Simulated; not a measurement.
# Cr6Ge2, r2SCAN: a self-consistent calculation at fixed positions

Program: an electronic-structure code (development build), plane waves with its own PAW datasets. The cell is a known structure type with other elements put in, at an estimated volume. It was generated, and needn't be a real material.

## Input

Lengths are in Å, energies in eV and positions fractional. Keys for the starting density, mixing and convergence are left out.

```yaml
crystal:
  lattice:
    - [4.589266, 0.0, 0.0]
    - [0.0, 4.589266, 0.0]
    - [0.0, 0.0, 4.589266]
  atoms:
    - { symbol: Cr, position: [0.25, 0.0, 0.5] }
    - { symbol: Cr, position: [0.5, 0.75, 0.0] }
    - { symbol: Cr, position: [0.75, 0.0, 0.5] }
    - { symbol: Cr, position: [0.5, 0.25, 0.0] }
    - { symbol: Cr, position: [0.0, 0.5, 0.75] }
    - { symbol: Cr, position: [0.0, 0.5, 0.25] }
    - { symbol: Ge, position: [0.0, 0.0, 0.0] }
    - { symbol: Ge, position: [0.5, 0.5, 0.5] }
kpoints:
  mp_grid: { grid: [4, 4, 4], shift: [0.0, 0.0, 0.0] }
magnetization:
  spin_polarized: false
scf:
  occupations: { method: fermi_dirac }
  lower_state_search: "off"
hamiltonian:
  pseudopotentials: { kind: paw }
  xc: r2scan
basis:
  ecutwfc: 500
```

## Result

- Free energy: -28901.4851 eV per cell, -3612.6856 eV per atom (its zero depends on the PAW datasets)
- Energy extrapolated to zero smearing: -28901.3816 eV per cell
- Valence electrons: 112
- k-points at the start of the run: 10
- Spin: not polarised

Electrons near each atom are the smooth valence density's integral over a sphere (radii in Å: Cr 1.40, Ge 1.40). The spheres may overlap, only waves up to 11 Å⁻¹ are summed, and the values aren't ionic charges.

| Atom | Electrons |
|---|---|
| Cr 1 | 13.97 |
| Cr 2 | 13.97 |
| Cr 3 | 13.97 |
| Cr 4 | 13.97 |
| Cr 5 | 13.97 |
| Cr 6 | 13.97 |
| Ge 7 | 13.59 |
| Ge 8 | 13.59 |

Long-wave Fourier components of the smooth valence density, as its integral over the cell times exp(-iG·r), in electrons:

| h k l | d, Å | Re | Im |
|---|---|---|---|
| 0 1 1 | 3.245 | 0.41 | 0.00 |
| 0 1 -1 | 3.245 | 0.41 | 0.00 |
| 1 0 1 | 3.245 | 0.41 | 0.00 |
| 1 0 -1 | 3.245 | 0.41 | 0.00 |
| 1 1 0 | 3.245 | 0.41 | 0.00 |
| 1 -1 0 | 3.245 | 0.41 | 0.00 |
| 0 0 2 | 2.295 | 31.5 | 0.00 |
| 0 2 0 | 2.295 | 31.5 | 0.00 |
| 2 0 0 | 2.295 | 31.5 | 0.00 |
| 0 1 2 | 2.052 | 26.9 | 0.00 |
| 0 1 -2 | 2.052 | 26.9 | 0.00 |
| 0 2 1 | 2.052 | -26.9 | 0.00 |
| 0 2 -1 | 2.052 | -26.9 | 0.00 |
| 1 0 2 | 2.052 | -26.9 | 0.00 |

This state isn't known to be the ground state.
